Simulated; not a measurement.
# Fe2Li2S4, r2SCAN +U: a self-consistent calculation at fixed positions

Program: an electronic-structure code (development build), plane waves with its own PAW datasets. The cell is a known structure type with other elements put in, at an estimated volume. It was generated, and needn't be a real material.

## Input

Lengths are in Å, energies in eV and positions fractional. Keys for the starting density, mixing and convergence are left out.

```yaml
crystal:
  lattice:
    - [3.15619511, 5.03024222, 0.0]
    - [3.15619511, -5.03024222, 0.0]
    - [1.91419519, 0.0, -4.44471141]
  atoms:
    - { symbol: Fe, position: [0.999, 0.001, 0.75] }
    - { symbol: Fe, position: [0.001, 0.999, 0.25] }
    - { symbol: Li, position: [0.35, 0.65, 0.75] }
    - { symbol: Li, position: [0.65, 0.35, 0.25] }
    - { symbol: S, position: [0.313, 0.083, 0.878] }
    - { symbol: S, position: [0.917, 0.687, 0.622] }
    - { symbol: S, position: [0.687, 0.917, 0.122] }
    - { symbol: S, position: [0.083, 0.313, 0.378] }
kpoints:
  mp_grid: { grid: [4, 4, 4], shift: [0.0, 0.0, 0.5] }
magnetization:
  spin_polarized: true
scf:
  occupations: { method: fermi_dirac, width: 0.1167 }
hamiltonian:
  pseudopotentials: { kind: paw }
  xc: r2scan
  hubbard:
    projectors: all-electron-ortho-atomic
    sites: [{ species: Fe, l: d, u_eff: 5.86 }]
basis:
  ecutwfc: 500
```

## Result

- Free energy: -13001.7980 eV per cell, -1625.2247 eV per atom (its zero depends on the PAW datasets)
- Energy extrapolated to zero smearing: -13001.7975 eV per cell
- Valence electrons: 62
- k-points at the start of the run: 32 (the crystal's symmetry wasn't imposed)
- Spin: collinear
- Total spin moment of the cell: about 0.0 μB

Electrons near each atom are the smooth valence density's integral over a sphere (radii in Å: Fe 1.40, Li 1.40, S 1.32). The spheres may overlap, only waves up to 11 Å⁻¹ are summed, and the values aren't ionic charges. The spin moments are the program's own, from other spheres that don't overlap.

| Atom | Electrons | Spin moment, μB |
|---|---|---|
| Fe 1 | 17.07 | 3.00 |
| Fe 2 | 17.07 | -3.00 |
| Li 3 | 2.29 | 0.00 |
| Li 4 | 2.29 | 0.00 |
| S 5 | 5.81 | 0.02 |
| S 6 | 5.81 | 0.02 |
| S 7 | 5.81 | -0.02 |
| S 8 | 5.81 | -0.02 |

Long-wave Fourier components of the smooth valence density, as the integral over the cell of the density times exp(-iG·r), in electrons:

| h k l | d, Å | Re | Im |
|---|---|---|---|
| 1 -1 0 | 5.030 | 28.6 | 0.00 |
| 0 1 0 | 5.023 | 29.5 | 0.00 |
| 1 0 0 | 5.023 | 29.5 | 0.00 |
| 0 1 1 | 4.098 | 1.64 | 0.00 |
| 1 0 1 | 4.098 | -1.64 | 0.00 |
| 1 -1 1 | 3.331 | 4.84 | 0.00 |
| 1 -1 -1 | 3.331 | -4.84 | 0.00 |
| 1 -2 0 | 2.903 | 23.7 | 0.00 |
| 2 -1 0 | 2.903 | 23.7 | 0.00 |
| 1 1 0 | 2.899 | 17.9 | 0.00 |
| 0 1 -1 | 2.875 | 8.58 | 0.00 |
| 1 0 -1 | 2.875 | -8.58 | 0.00 |
| 1 -2 -1 | 2.686 | 2.68 | 0.00 |
| 2 -1 1 | 2.686 | -2.68 | 0.00 |

This state isn't known to be the ground state.
